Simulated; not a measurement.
# AgNMn3, HSE06: a self-consistent calculation at fixed positions

Program: an electronic-structure code (development build), plane waves with its own PAW datasets. The cell matches entry 1509463 of the Crystallography Open Database, at 1.038 times its volume per atom.

## Input

Lengths are in Å, energies in eV and positions fractional. Keys for the starting density, mixing and convergence are left out.

```yaml
crystal:
  lattice:
    - [4.069516, 0.0, 0.0]
    - [0.0, 4.069516, 0.0]
    - [0.0, 0.0, 4.069516]
  atoms:
    - { symbol: Ag, position: [0.0, 0.0, 0.0] }
    - { symbol: "N", position: [0.5, 0.5, 0.5] }
    - { symbol: Mn, position: [0.0, 0.5, 0.5] }
    - { symbol: Mn, position: [0.5, 0.0, 0.5] }
    - { symbol: Mn, position: [0.5, 0.5, 0.0] }
kpoints:
  mp_grid: { grid: [3, 3, 3], shift: [0, 0, 0] }
magnetization:
  spin_polarized: false
scf:
  occupations: { method: methfessel_paxton, width: 0.1941 }
hamiltonian:
  pseudopotentials: { kind: paw }
  xc: hse06
basis:
  ecutwfc: 420
```

## Result

The hybrid ran on the mesh above. Its free energy and density were then corrected to a 5×5×5 mesh, by adding the change that a PBE run showed between the two meshes.

- Free energy: -19663.5854 eV per cell, -3932.7171 eV per atom (its zero depends on the PAW datasets)
- Valence electrons: 69
- k-points at the start of the run: 4
- Spin: not polarised

Electrons near each atom are the smooth valence density's integral over a sphere (radii in Å: Ag 1.40, N 1.02, Mn 1.40). The spheres may overlap, only waves up to 11 Å⁻¹ are summed, and the values aren't ionic charges.

| Atom | Electrons |
|---|---|
| Ag 1 | 18.16 |
| N 2 | 4.94 |
| Mn 3 | 14.51 |
| Mn 4 | 14.51 |
| Mn 5 | 14.51 |

Long-wave Fourier components of the smooth valence density, as its integral over the cell times exp(-iG·r), in electrons:

| h k l | d, Å | Re | Im |
|---|---|---|---|
| 0 0 1 | 4.069 | -0.95 | 0.00 |
| 0 1 0 | 4.069 | -0.95 | 0.00 |
| 1 0 0 | 4.069 | -0.95 | 0.00 |
| 0 1 1 | 2.878 | 5.33 | 0.00 |
| 0 1 -1 | 2.878 | 5.33 | 0.00 |
| 1 0 1 | 2.878 | 5.33 | 0.00 |
| 1 0 -1 | 2.878 | 5.33 | 0.00 |
| 1 1 0 | 2.878 | 5.33 | 0.00 |
| 1 -1 0 | 2.878 | 5.33 | 0.00 |
| 1 1 1 | 2.349 | 33.5 | 0.00 |
| 1 1 -1 | 2.349 | 33.5 | 0.00 |
| 1 -1 1 | 2.349 | 33.5 | 0.00 |
| 1 -1 -1 | 2.349 | 33.5 | 0.00 |
| 0 0 2 | 2.035 | 33.5 | 0.00 |

This state isn't known to be the ground state.
